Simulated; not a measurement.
# C2GeN2S2, PBE: a self-consistent calculation at fixed positions

Program: an electronic-structure code (development build), plane waves with its own PAW datasets. The cell is a known structure type with other elements put in, at an estimated volume. It was generated, and needn't be a real material.

## Input

Lengths are in Å, energies in eV and positions fractional. Keys for the starting density, mixing and convergence are left out.

```yaml
crystal:
  lattice:
    - [0.0, 3.982737, 0.0]
    - [5.359255, -1.991369, 0.0]
    - [0.583488, 0.0, -6.313752]
  atoms:
    - { symbol: C, position: [0.2597, 0.5194, 0.7739] }
    - { symbol: C, position: [0.7403, 0.4806, 0.2261] }
    - { symbol: Ge, position: [0.0, 0.0, 0.0] }
    - { symbol: "N", position: [0.358, 0.716, 0.8362] }
    - { symbol: "N", position: [0.642, 0.284, 0.1638] }
    - { symbol: S, position: [0.1269, 0.2538, 0.6778] }
    - { symbol: S, position: [0.8731, 0.7462, 0.3222] }
kpoints:
  mp_grid: { grid: [5, 4, 3], shift: [0.0, 0.5, 0.5] }
magnetization:
  spin_polarized: false
scf:
  occupations: { method: fermi_dirac, width: 0.0187 }
  lower_state_search: "off"
hamiltonian:
  pseudopotentials: { kind: paw }
  xc: pbe
total_charge: -2
basis:
  ecutwfc: 420
```

## Result

- Free energy: -7355.3162 eV per cell, -1050.7595 eV per atom (its zero depends on the PAW datasets)
- Energy extrapolated to zero smearing: -7355.3144 eV per cell
- Valence electrons: 46
- k-points at the start of the run: 30
- Spin: not polarised

Electrons near each atom are the smooth valence density's integral over a sphere (radii in Å: C 1.06, Ge 1.40, N 1.02, S 1.32). The spheres may overlap, only waves up to 11 Å⁻¹ are summed, and the values aren't ionic charges.

| Atom | Electrons |
|---|---|
| C 1 | 5.09 |
| C 2 | 5.09 |
| Ge 3 | 12.97 |
| N 4 | 5.38 |
| N 5 | 5.38 |
| S 6 | 5.96 |
| S 7 | 5.96 |

Long-wave Fourier components of the smooth valence density, as its integral over the cell times exp(-iG·r), in electrons:

| h k l | d, Å | Re | Im |
|---|---|---|---|
| 0 0 1 | 6.314 | 14.1 | 0.00 |
| 0 1 0 | 5.337 | 3.55 | 0.00 |
| 0 1 1 | 4.274 | 9.16 | 0.00 |
| 0 1 -1 | 3.902 | 10.3 | 0.00 |
| 1 -1 0 | 3.731 | 10.5 | 0.00 |
| 1 0 0 | 3.731 | 10.5 | 0.00 |
| 1 -1 -1 | 3.259 | 19.5 | 0.00 |
| 1 0 1 | 3.259 | 19.5 | 0.00 |
| 1 -1 1 | 3.168 | -7.11 | 0.00 |
| 1 0 -1 | 3.168 | -7.11 | 0.00 |
| 0 0 2 | 3.157 | -1.51 | 0.00 |
| 0 1 2 | 2.834 | 4.26 | 0.00 |
| 0 2 0 | 2.668 | 2.71 | 0.00 |
| 1 -2 0 | 2.653 | 12.0 | 0.00 |

This state isn't known to be the ground state.
